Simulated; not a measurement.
# Sr2Hg8La2, PBE: a self-consistent calculation at fixed positions

Program: an electronic-structure code (development build), plane waves with its own PAW datasets. The cell is a known structure type with other elements put in, then strained and with its atoms displaced. It was generated, and needn't be a real material.

## Input

Lengths are in Å, energies in eV and positions fractional. Keys for the starting density, mixing and convergence are left out.

```yaml
crystal:
  lattice:
    - [-1.517436, 0.037283, 7.690911]
    - [6.747844, -0.04237, -0.010498]
    - [2.572817, 6.891141, 3.864628]
  atoms:
    - { symbol: Sr, position: [0.350197, 0.602998, 0.2733] }
    - { symbol: Sr, position: [0.639849, 0.394775, 0.748073] }
    - { symbol: Hg, position: [0.39734, 0.632206, 0.866127] }
    - { symbol: Hg, position: [0.749595, 0.994343, 0.859745] }
    - { symbol: Hg, position: [0.621472, 0.389398, 0.115968] }
    - { symbol: Hg, position: [0.23547, 0.011106, 0.112573] }
    - { symbol: Hg, position: [0.946659, 0.372984, 0.340184] }
    - { symbol: Hg, position: [0.730834, 0.777289, 0.34272] }
    - { symbol: Hg, position: [0.034367, 0.64332, 0.648241] }
    - { symbol: Hg, position: [0.305751, 0.190255, 0.64205] }
    - { symbol: La, position: [0.987538, 0.754522, 0.004869] }
    - { symbol: La, position: [0.990232, 0.24804, 0.007944] }
kpoints:
  mp_grid: { grid: [3, 3, 3], shift: [0.5, 0.0, 0.5] }
magnetization:
  spin_polarized: false
scf:
  occupations: { method: fermi_dirac, width: 0.0319 }
  lower_state_search: "off"
hamiltonian:
  pseudopotentials: { kind: paw }
  xc: pbe
basis:
  ecutwfc: 420
```

## Result

- Free energy: -130096.7442 eV per cell, -10841.3953 eV per atom (its zero depends on the PAW datasets)
- Energy extrapolated to zero smearing: -130096.7292 eV per cell
- Valence electrons: 202
- k-points at the start of the run: 14
- Spin: not polarised

Electrons near each atom are the smooth valence density's integral over a sphere (radii in Å: Sr 1.40, Hg 1.40, La 1.40). The spheres may overlap, only waves up to 11 Å⁻¹ are summed, and the values aren't ionic charges.

| Atom | Electrons |
|---|---|
| Sr 1 | 8.11 |
| Sr 2 | 8.20 |
| Hg 3 | 18.63 |
| Hg 4 | 18.61 |
| Hg 5 | 18.68 |
| Hg 6 | 18.66 |
| Hg 7 | 18.63 |
| Hg 8 | 18.65 |
| Hg 9 | 18.61 |
| Hg 10 | 18.56 |
| La 11 | 8.44 |
| La 12 | 8.35 |

Long-wave Fourier components of the smooth valence density, as its integral over the cell times exp(-iG·r), in electrons:

| h k l | d, Å | Re | Im |
|---|---|---|---|
| 0 0 1 | 6.893 | 25.4 | 1.28 |
| 1 0 1 | 6.735 | -0.37 | -5.70 |
| 1 0 0 | 6.694 | 7.75 | 5.67 |
| 0 1 0 | 5.991 | -16.1 | 3.19 |
| 0 1 1 | 5.941 | 11.6 | 4.76 |
| 1 -1 0 | 5.583 | 8.14 | -9.44 |
| 1 1 1 | 4.592 | 7.39 | -4.41 |
| 1 -1 1 | 4.369 | -1.40 | 0.01 |
| 1 -1 -1 | 4.308 | 9.69 | 4.66 |
| 1 0 2 | 3.957 | -32.9 | -8.51 |
| 1 0 -1 | 3.932 | -28.1 | 7.49 |
| 2 0 1 | 3.844 | -13.5 | -3.01 |
| 1 1 0 | 3.828 | -1.76 | -3.02 |
| 1 1 2 | 3.816 | -1.64 | -1.77 |

This state isn't known to be the ground state.
